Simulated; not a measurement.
# H12B4, a composed functional: a self-consistent calculation at fixed positions

Program: an electronic-structure code (development build), plane waves with its own PAW datasets. The cell is a slab in vacuum. It was generated, and needn't be a real material.

## Input

Lengths are in Å, energies in eV and positions fractional. Keys for the starting density, mixing and convergence are left out.

```yaml
crystal:
  lattice:
    - [7.677327, 0.0, 0.0]
    - [-1.351621, 6.041288, 0.0]
    - [0.0, 0.0, 19.85688841]
  atoms:
    - { symbol: H, position: [0.354777, 0.941968, 0.51526427] }
    - { symbol: H, position: [0.925596, 0.751933, 0.4651149] }
    - { symbol: H, position: [0.295663, 0.344947, 0.5450512] }
    - { symbol: H, position: [0.968286, 0.322807, 0.42806304] }
    - { symbol: H, position: [0.210829, 0.624036, 0.52882846] }
    - { symbol: H, position: [0.638118, 0.215337, 0.56699034] }
    - { symbol: H, position: [0.473165, 0.661532, 0.53044091] }
    - { symbol: H, position: [0.013697, 0.060465, 0.48590417] }
    - { symbol: H, position: [0.321791, 0.692453, 0.44730241] }
    - { symbol: H, position: [0.776094, 0.919326, 0.48709872] }
    - { symbol: H, position: [0.607557, 0.371774, 0.45276382] }
    - { symbol: H, position: [0.899563, 0.365432, 0.57193696] }
    - { symbol: B, position: [0.340725, 0.752046, 0.49375607] }
    - { symbol: B, position: [0.893821, 0.91642, 0.46425644] }
    - { symbol: B, position: [0.313491, 0.532859, 0.55733217] }
    - { symbol: B, position: [0.036168, 0.165987, 0.43389011] }
kpoints:
  mp_grid: { grid: [3, 3, 1], shift: [0.0, 0.0, 0.0] }
magnetization:
  spin_polarized: false
scf:
  occupations: { method: fermi_dirac, width: 0.0815 }
  lower_state_search: "off"
hamiltonian:
  pseudopotentials: { kind: paw }
  xc: { exchange: { rpbe: 0.25, pbe: 0.75 }, correlation: lda }
efield:
  axis: 3
  dipole_correction: true
  amplitude: -0.058
basis:
  ecutwfc: 420
```

## Result

- Free energy: -825.7069 eV per cell, -51.6067 eV per atom (its zero depends on the PAW datasets)
- Energy extrapolated to zero smearing: -825.6373 eV per cell
- Valence electrons: 24
- k-points at the start of the run: 5
- Spin: not polarised

Electrons near each atom are the smooth valence density's integral over a sphere (radii in Å: H 0.66, B 1.15). The spheres may overlap, only waves up to 11 Å⁻¹ are summed, and the values aren't ionic charges.

| Atom | Electrons |
|---|---|
| H 1 | 0.77 |
| H 2 | 0.88 |
| H 3 | 0.80 |
| H 4 | 0.75 |
| H 5 | 0.87 |
| H 6 | 0.43 |
| H 7 | 0.71 |
| H 8 | 0.91 |
| H 9 | 0.98 |
| H 10 | 0.94 |
| H 11 | 0.47 |
| H 12 | 0.45 |
| B 13 | 3.52 |
| B 14 | 3.68 |
| B 15 | 3.08 |
| B 16 | 2.86 |

Long-wave Fourier components of the smooth valence density, as its integral over the cell times exp(-iG·r), in electrons:

| h k l | d, Å | Re | Im |
|---|---|---|---|
| 0 0 1 | 19.857 | -22.6 | -0.78 |
| 0 0 2 | 9.928 | 18.8 | 1.43 |
| 1 0 0 | 7.492 | 2.55 | -3.43 |
| 1 0 1 | 7.010 | -1.23 | 1.10 |
| 1 0 -1 | 7.010 | -3.23 | 5.53 |
| 0 0 3 | 6.619 | -13.6 | -1.83 |
| 0 1 0 | 6.041 | 0.20 | 1.82 |
| 1 0 2 | 5.980 | -0.49 | 0.95 |
| 1 0 -2 | 5.980 | 3.28 | -6.94 |
| 0 1 1 | 5.780 | -0.35 | -4.00 |
| 0 1 -1 | 5.780 | -0.30 | -0.20 |
| 1 -1 0 | 5.302 | 1.07 | 6.69 |
| 0 1 2 | 5.161 | 0.65 | 6.20 |
| 0 1 -2 | 5.161 | 0.69 | -0.56 |

This state isn't known to be the ground state.
